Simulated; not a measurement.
# Rh3Cr3Nb3, PBE: a self-consistent calculation at fixed positions

Program: an electronic-structure code (development build), plane waves with its own PAW datasets. The cell is a known structure type with other elements put in, then strained and with its atoms displaced. It was generated, and needn't be a real material.

## Input

Lengths are in Å, energies in eV and positions fractional. Keys for the starting density, mixing and convergence are left out.

```yaml
crystal:
  lattice:
    - [6.442997, -0.098698, -0.137965]
    - [-3.306974, 5.76626, -0.019722]
    - [-0.08035, -0.059653, 3.484633]
  atoms:
    - { symbol: Rh, position: [0.259878, 0.996155, 0.992473] }
    - { symbol: Rh, position: [0.735458, 0.743851, 0.992807] }
    - { symbol: Rh, position: [0.988022, 0.249225, 0.977915] }
    - { symbol: Cr, position: [0.599372, 0.014222, 0.517261] }
    - { symbol: Cr, position: [0.393512, 0.404197, 0.506047] }
    - { symbol: Cr, position: [0.012107, 0.592328, 0.505978] }
    - { symbol: Nb, position: [0.001919, 0.004094, 0.480717] }
    - { symbol: Nb, position: [0.334082, 0.673154, 0.00792] }
    - { symbol: Nb, position: [0.662451, 0.333007, 0.003054] }
kpoints:
  mp_grid: { grid: [3, 3, 5], shift: [0.5, 0.5, 0.0] }
magnetization:
  spin_polarized: false
scf:
  occupations: { method: fermi_dirac }
  lower_state_search: "off"
hamiltonian:
  pseudopotentials: { kind: paw }
  xc: pbe
basis:
  ecutwfc: 420
```

## Result

- Free energy: -42993.9950 eV per cell, -4777.1106 eV per atom (its zero depends on the PAW datasets)
- Energy extrapolated to zero smearing: -42993.8021 eV per cell
- Valence electrons: 132
- k-points at the start of the run: 23
- Spin: not polarised

Electrons near each atom are the smooth valence density's integral over a sphere (radii in Å: Rh 1.40, Cr 1.40, Nb 1.40). The spheres may overlap, only waves up to 11 Å⁻¹ are summed, and the values aren't ionic charges.

| Atom | Electrons |
|---|---|
| Rh 1 | 16.87 |
| Rh 2 | 16.81 |
| Rh 3 | 16.84 |
| Cr 4 | 13.63 |
| Cr 5 | 13.56 |
| Cr 6 | 13.57 |
| Nb 7 | 12.25 |
| Nb 8 | 11.95 |
| Nb 9 | 11.89 |

Long-wave Fourier components of the smooth valence density, as its integral over the cell times exp(-iG·r), in electrons:

| h k l | d, Å | Re | Im |
|---|---|---|---|
| 0 1 0 | 5.712 | 6.48 | -1.06 |
| 1 -1 0 | 5.684 | 3.22 | 1.79 |
| 1 0 0 | 5.534 | 4.76 | -0.55 |
| 0 0 1 | 3.481 | 12.9 | 3.18 |
| 1 -2 0 | 3.324 | -2.94 | -4.54 |
| 1 1 0 | 3.233 | -1.02 | -2.64 |
| 2 -1 0 | 3.218 | -4.77 | 5.04 |
| 1 0 -1 | 3.022 | 1.32 | 1.83 |
| 0 1 -1 | 3.018 | 2.00 | 1.36 |
| 1 -1 -1 | 2.999 | 3.43 | 0.41 |
| 1 -1 1 | 2.938 | 1.13 | -1.76 |
| 0 1 1 | 2.929 | 4.56 | 1.95 |
| 1 0 1 | 2.876 | 0.30 | 1.86 |
| 0 2 0 | 2.856 | 5.00 | -1.99 |

This state isn't known to be the ground state.
